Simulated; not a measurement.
# Cl6Cs2Pd, r2SCAN: a self-consistent calculation at fixed positions

Program: an electronic-structure code (development build), plane waves with its own PAW datasets. The cell is a known structure type with other elements put in, then strained and with its atoms displaced. It was generated, and needn't be a real material.

## Input

Lengths are in Å, energies in eV and positions fractional. Keys for the starting density, mixing and convergence are left out.

```yaml
crystal:
  lattice:
    - [-3.870024, 3.911282, 4.245519]
    - [3.836808, -3.923835, 4.226796]
    - [3.850719, 3.90453, -4.256893]
  atoms:
    - { symbol: Cl, position: [0.350932, 0.347098, 0.007489] }
    - { symbol: Cl, position: [0.667514, 0.657525, 0.022602] }
    - { symbol: Cl, position: [0.209572, 0.18159, 0.373366] }
    - { symbol: Cl, position: [0.214319, 0.825028, 0.014488] }
    - { symbol: Cl, position: [0.805616, 0.780749, 0.587582] }
    - { symbol: Cl, position: [0.79189, 0.212096, 0.000495] }
    - { symbol: Cs, position: [0.772125, 0.250959, 0.511902] }
    - { symbol: Cs, position: [0.25824, 0.752457, 0.513821] }
    - { symbol: Pd, position: [0.010676, 0.013377, 0.986796] }
kpoints:
  mp_grid: { grid: [3, 3, 4], shift: [0.0, 0.5, 0.0] }
magnetization:
  spin_polarized: false
scf:
  occupations: { method: fermi_dirac }
  lower_state_search: "off"
hamiltonian:
  pseudopotentials: { kind: paw }
  xc: r2scan
basis:
  ecutwfc: 500
```

## Result

- Free energy: -24869.7098 eV per cell, -2763.3011 eV per atom (its zero depends on the PAW datasets)
- Energy extrapolated to zero smearing: -24869.6844 eV per cell
- Valence electrons: 78
- k-points at the start of the run: 19
- Spin: not polarised

Electrons near each atom are the smooth valence density's integral over a sphere (radii in Å: Cl 1.28, Cs 1.40, Pd 1.40). The spheres may overlap, only waves up to 11 Å⁻¹ are summed, and the values aren't ionic charges.

| Atom | Electrons |
|---|---|
| Cl 1 | 6.00 |
| Cl 2 | 6.01 |
| Cl 3 | 6.39 |
| Cl 4 | 6.35 |
| Cl 5 | 6.34 |
| Cl 6 | 6.27 |
| Cs 7 | 6.69 |
| Cs 8 | 6.69 |
| Pd 9 | 17.74 |

Long-wave Fourier components of the smooth valence density, as the integral over the cell of the density times exp(-iG·r), in electrons:

| h k l | d, Å | Re | Im |
|---|---|---|---|
| 0 1 -1 | 5.753 | 16.2 | -3.43 |
| 1 0 0 | 5.736 | 16.1 | -0.89 |
| 1 0 -1 | 5.715 | 15.5 | -3.16 |
| 0 1 0 | 5.671 | 16.7 | -1.25 |
| 1 -1 0 | 5.494 | 16.3 | -1.98 |
| 0 0 1 | 5.467 | 16.9 | -0.42 |
| 1 1 -1 | 4.236 | 20.1 | -4.56 |
| 1 -1 1 | 3.908 | 16.1 | -1.47 |
| 1 -1 -1 | 3.844 | 17.0 | 0.53 |
| 1 1 -2 | 3.361 | 18.9 | -3.11 |
| 2 0 -1 | 3.361 | 17.3 | -5.24 |
| 0 2 -1 | 3.349 | 18.4 | -0.80 |
| 1 1 0 | 3.336 | 17.6 | -3.96 |
| 2 -1 0 | 3.228 | 3.89 | -1.04 |

This state isn't known to be the ground state.
